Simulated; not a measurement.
# MnBi2Te4, r2SCAN +U with spin-orbit coupling: a self-consistent calculation at fixed positions

Program: an electronic-structure code (development build), plane waves with its own PAW datasets. The cell is strained, with displaced atoms. It was generated, and needn't be a real material.

## Input

Lengths are in Å, energies in eV and positions fractional. Keys for the starting density, mixing and convergence are left out.

```yaml
crystal:
  lattice:
    - [2.17838, 3.808109, -0.062049]
    - [-2.099567, 3.762606, -0.001047]
    - [-0.218224, -2.638201, 14.01322]
  atoms:
    - { symbol: Mn, position: [0.940709, 0.987418, 0.988517], spin: 4.5, spin_axis: [-0.0153, -0.18499, 0.98262] }
    - { symbol: Bi, position: [0.42441, 0.391547, 0.279684] }
    - { symbol: Bi, position: [0.596707, 0.566624, 0.722085] }
    - { symbol: Te, position: [0.099113, 0.200598, 0.394825] }
    - { symbol: Te, position: [0.838325, 0.921501, 0.609394] }
    - { symbol: Te, position: [0.367461, 0.316916, 0.898404] }
    - { symbol: Te, position: [0.706637, 0.688223, 0.125124] }
kpoints:
  mp_grid: { grid: [5, 5, 2], shift: [0.0, 0.5, 0.5] }
magnetization:
  noncollinear: true
  spin_orbit: true
scf:
  occupations: { method: fermi_dirac, width: 0.035 }
hamiltonian:
  pseudopotentials: { kind: paw_fr }
  xc: r2scan
  hubbard:
    projectors: all-electron-ortho-atomic
    sites: [{ species: Mn, l: d, u_eff: 6.4 }]
basis:
  ecutwfc: 500
```

## Result

- Free energy: -56591.0932 eV per cell, -8084.4419 eV per atom (its zero depends on the PAW datasets)
- Energy extrapolated to zero smearing: -56591.0921 eV per cell
- Valence electrons: 109
- k-points at the start of the run: 50
- Spin: spinor wavefunctions
- Total spin moment of the cell: about (-0.1, -0.9, 4.9) μB

Electrons near each atom are the smooth valence density's integral over a sphere (radii in Å: Mn 1.40, Bi 1.40, Te 1.40). The spheres may overlap, only waves up to 11 Å⁻¹ are summed, and the values aren't ionic charges. The spin moments are the program's own, under a smooth weight round each atom that overlaps its neighbours', so an atom can show some of a neighbour's spin and they needn't add up to the total.

| Atom | Electrons | Spin moment (x, y, z), μB |
|---|---|---|
| Mn 1 | 13.88 | -0.07, -0.80, 4.25 |
| Bi 2 | 12.78 | 0.00, 0.00, 0.02 |
| Bi 3 | 12.78 | 0.00, 0.00, 0.02 |
| Te 4 | 14.14 | 0.00, 0.00, 0.01 |
| Te 5 | 14.11 | 0.00, 0.00, 0.02 |
| Te 6 | 14.30 | 0.00, 0.00, 0.00 |
| Te 7 | 14.11 | 0.00, 0.01, -0.03 |

Eigenvalues of the Hubbard occupation matrices (spin and orbital together):

- Mn 1 3d: 0.01 0.02 0.03 0.05 0.10 0.99 0.99 1.00 1.00 1.00

Long-wave Fourier components of the smooth valence density, as its integral over the cell times exp(-iG·r), in electrons:

| h k l | d, Å | Re | Im |
|---|---|---|---|
| 0 0 1 | 13.987 | 8.63 | -0.37 |
| 0 0 2 | 6.993 | -0.30 | 1.50 |
| 0 0 3 | 4.662 | 21.2 | 4.97 |
| 1 1 -1 | 3.775 | 9.12 | 0.09 |
| 1 0 0 | 3.731 | -1.43 | 10.6 |
| 1 0 -1 | 3.719 | 1.24 | 5.63 |
| 1 1 0 | 3.714 | 3.17 | 9.42 |
| 0 1 0 | 3.681 | -0.35 | -6.28 |
| 0 1 -1 | 3.625 | 3.68 | 0.77 |
| 1 1 -2 | 3.578 | 2.16 | 5.18 |
| 1 0 1 | 3.501 | -13.0 | 0.08 |
| 0 1 1 | 3.499 | -8.30 | 8.30 |
| 0 0 4 | 3.497 | -14.4 | 9.88 |
| 1 0 -2 | 3.471 | -9.39 | 0.95 |

This state isn't known to be the ground state.
